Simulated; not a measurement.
# Li3In2, a composed functional: a self-consistent calculation at fixed positions

Program: an electronic-structure code (development build), plane waves with its own PAW datasets. The cell is strained, with displaced atoms. It was generated, and needn't be a real material.

## Input

Lengths are in Å, energies in eV and positions fractional. Keys for the starting density, mixing and convergence are left out.

```yaml
crystal:
  lattice:
    - [4.754426, -0.022681, -0.018919]
    - [-2.396856, 4.161748, -0.043003]
    - [-2.403339, 1.332122, 4.930857]
  atoms:
    - { symbol: Li, position: [0.011787, 0.998006, 0.064945] }
    - { symbol: Li, position: [0.448689, 0.599621, 0.226033] }
    - { symbol: Li, position: [0.707182, 0.372651, 0.85985] }
    - { symbol: In, position: [0.824746, 0.234366, 0.423021] }
    - { symbol: In, position: [0.169308, 0.745519, 0.619966] }
kpoints:
  mp_grid: { grid: [3, 3, 2], shift: [0, 0, 0] }
magnetization:
  spin_polarized: false
scf:
  occupations: { method: fermi_dirac }
hamiltonian:
  pseudopotentials: { kind: paw }
  xc: { exchange: pbe, correlation: pbe, exx: { coeff: 0.132 } }
basis:
  ecutwfc: 420
```

## Result

The hybrid ran on the mesh above. Its free energy and density were then corrected to a 5×5×4 mesh, by adding the change that a PBE run showed between the two meshes.

- Free energy: -11814.0050 eV per cell, -2362.8010 eV per atom (its zero depends on the PAW datasets)
- Valence electrons: 35
- k-points at the start of the run: 10
- Spin: not polarised

Electrons near each atom are the smooth valence density's integral over a sphere (radii in Å: Li 1.40, In 1.40). The spheres may overlap, only waves up to 11 Å⁻¹ are summed, and the values aren't ionic charges.

| Atom | Electrons |
|---|---|
| Li 1 | 2.59 |
| Li 2 | 2.65 |
| Li 3 | 2.69 |
| In 4 | 11.56 |
| In 5 | 11.56 |

Long-wave Fourier components of the smooth valence density, as its integral over the cell times exp(-iG·r), in electrons:

| h k l | d, Å | Re | Im |
|---|---|---|---|
| 0 0 1 | 4.938 | -12.7 | 0.81 |
| 0 1 0 | 4.022 | -0.43 | -0.21 |
| 1 -1 -1 | 3.984 | 6.08 | 2.55 |
| 1 0 0 | 3.939 | 8.21 | 1.38 |
| 1 -1 0 | 3.624 | -13.1 | 0.39 |
| 1 0 -1 | 3.623 | -12.1 | -2.11 |
| 0 1 1 | 3.581 | -7.59 | -0.23 |
| 0 1 -1 | 2.798 | 6.25 | 1.15 |
| 1 -1 -2 | 2.753 | 1.15 | 1.83 |
| 1 0 1 | 2.724 | 0.92 | 1.24 |
| 0 0 2 | 2.469 | 3.09 | -1.11 |
| 1 0 -2 | 2.425 | 15.8 | 4.64 |
| 1 -1 1 | 2.416 | 15.2 | -5.17 |
| 1 -2 -1 | 2.401 | 15.4 | -0.44 |

This state isn't known to be the ground state.
